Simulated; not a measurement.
# Rb3F6Tl, a composed functional: a self-consistent calculation at fixed positions

Program: an electronic-structure code (development build), plane waves with its own PAW datasets. The cell is strained, with displaced atoms. It was generated, and needn't be a real material.

## Input

Lengths are in Å, energies in eV and positions fractional. Keys for the starting density, mixing and convergence are left out.

```yaml
crystal:
  lattice:
    - [0.009821, 6.56898, -0.023963]
    - [6.575896, 0.009821, -0.009775]
    - [3.299916, 3.306703, -4.762723]
  atoms:
    - { symbol: Rb, position: [0.494202, 0.497451, 0.000759] }
    - { symbol: F, position: [0.203553, 0.211464, 0.578592] }
    - { symbol: F, position: [0.785503, 0.791218, 0.414689] }
    - { symbol: Rb, position: [0.740953, 0.249195, 0.50065] }
    - { symbol: Rb, position: [0.248165, 0.754494, 0.505058] }
    - { symbol: F, position: [0.003896, 0.298911, 0.994872] }
    - { symbol: F, position: [0.284508, 0.999581, 0.005496] }
    - { symbol: F, position: [0.991725, 0.714509, 0.002791] }
    - { symbol: F, position: [0.714089, 7.2e-05, 0.996102] }
    - { symbol: Tl, position: [0.007671, 0.004128, 0.995184] }
kpoints:
  mp_grid: { grid: [4, 4, 4], shift: [0.0, 0.5, 0.0] }
magnetization:
  spin_polarized: false
scf:
  occupations: { method: fermi_dirac }
  lower_state_search: "off"
hamiltonian:
  pseudopotentials: { kind: paw }
  xc: { exchange: r2scan, correlation: pbe }
basis:
  ecutwfc: 500
```

## Result

- Free energy: -26153.1908 eV per cell, -2615.3191 eV per atom (its zero depends on the PAW datasets)
- Energy extrapolated to zero smearing: -26153.1908 eV per cell
- Valence electrons: 82
- k-points at the start of the run: 32
- Spin: not polarised

Electrons near each atom are the smooth valence density's integral over a sphere (radii in Å: Rb 1.40, F 0.96, Tl 1.40). The spheres may overlap, only waves up to 11 Å⁻¹ are summed, and the values aren't ionic charges.

| Atom | Electrons |
|---|---|
| Rb 1 | 7.46 |
| F 2 | 6.81 |
| F 3 | 6.80 |
| Rb 4 | 7.48 |
| Rb 5 | 7.48 |
| F 6 | 6.83 |
| F 7 | 6.88 |
| F 8 | 6.86 |
| F 9 | 6.84 |
| Tl 10 | 12.65 |

Long-wave Fourier components of the smooth valence density, as its integral over the cell times exp(-iG·r), in electrons:

| h k l | d, Å | Re | Im |
|---|---|---|---|
| 1 0 1 | 5.420 | 17.5 | 0.11 |
| 0 1 1 | 5.413 | 16.8 | 0.07 |
| 0 1 0 | 5.398 | 16.9 | -0.24 |
| 1 0 0 | 5.383 | 17.0 | -0.42 |
| 0 0 1 | 4.746 | 18.1 | 0.27 |
| 1 1 1 | 4.654 | 9.41 | 0.53 |
| 1 -1 0 | 4.641 | 10.4 | -0.24 |
| 1 1 2 | 3.335 | 5.35 | -0.66 |
| 1 -1 1 | 3.323 | 5.57 | -0.42 |
| 1 -1 -1 | 3.313 | 6.80 | -0.02 |
| 1 1 0 | 3.311 | 5.25 | -0.28 |
| 0 2 1 | 3.288 | 34.9 | 0.37 |
| 2 0 1 | 3.284 | 34.5 | 1.70 |
| 1 0 2 | 2.859 | 2.58 | -0.28 |

This state isn't known to be the ground state.
